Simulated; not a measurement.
# H2Br2, LDA: a self-consistent calculation at fixed positions

Program: an electronic-structure code (development build), plane waves with its own PAW datasets. The cell is strained, with displaced atoms. It was generated, and needn't be a real material.

## Input

Lengths are in Å, energies in eV and positions fractional. Keys for the starting density, mixing and convergence are left out.

```yaml
crystal:
  lattice:
    - [-2.810665, -0.030773, 3.180948]
    - [-0.008203, -5.851869, 0.049167]
    - [2.537003, -0.022825, 2.937693]
  atoms:
    - { symbol: H, position: [0.936959, 0.837308, 0.107169] }
    - { symbol: H, position: [0.149636, 0.347871, 0.83892] }
    - { symbol: Br, position: [0.782497, 0.008704, 0.228554] }
    - { symbol: Br, position: [0.238962, 0.507147, 0.723636] }
kpoints:
  mp_grid: { grid: [4, 3, 5], shift: [0.5, 0.5, 0.5] }
magnetization:
  spin_polarized: false
scf:
  occupations: { method: fermi_dirac }
  lower_state_search: "off"
hamiltonian:
  pseudopotentials: { kind: paw }
  xc: lda
basis:
  ecutwfc: 420
```

## Result

- Free energy: -5416.0665 eV per cell, -1354.0166 eV per atom (its zero depends on the PAW datasets)
- Energy extrapolated to zero smearing: -5416.0665 eV per cell
- Valence electrons: 16
- k-points at the start of the run: 30
- Spin: not polarised

Electrons near each atom are the smooth valence density's integral over a sphere (radii in Å: H 0.66, Br 1.40). The spheres may overlap, only waves up to 11 Å⁻¹ are summed, and the values aren't ionic charges.

| Atom | Electrons |
|---|---|
| H 1 | 0.87 |
| H 2 | 1.11 |
| Br 3 | 6.35 |
| Br 4 | 6.50 |

Long-wave Fourier components of the smooth valence density, as its integral over the cell times exp(-iG·r), in electrons:

| h k l | d, Å | Re | Im |
|---|---|---|---|
| 0 1 0 | 5.851 | -0.06 | -0.03 |
| 1 0 0 | 4.206 | 2.32 | -0.36 |
| 0 0 1 | 3.846 | 0.80 | 0.17 |
| 1 1 0 | 3.437 | 0.21 | 7.59 |
| 1 -1 0 | 3.394 | 0.92 | 7.22 |
| 0 1 1 | 3.228 | 1.51 | -6.82 |
| 0 1 -1 | 3.200 | 0.53 | 6.92 |
| 1 0 1 | 3.050 | 6.80 | 0.34 |
| 0 2 0 | 2.926 | 5.19 | 0.59 |
| 1 1 1 | 2.723 | 0.10 | -0.84 |
| 1 -1 1 | 2.686 | -0.16 | -0.74 |
| 1 0 -1 | 2.666 | -4.29 | 0.92 |
| 1 1 -1 | 2.427 | -0.22 | 1.32 |
| 1 -1 -1 | 2.424 | 0.93 | 0.65 |

This state isn't known to be the ground state.
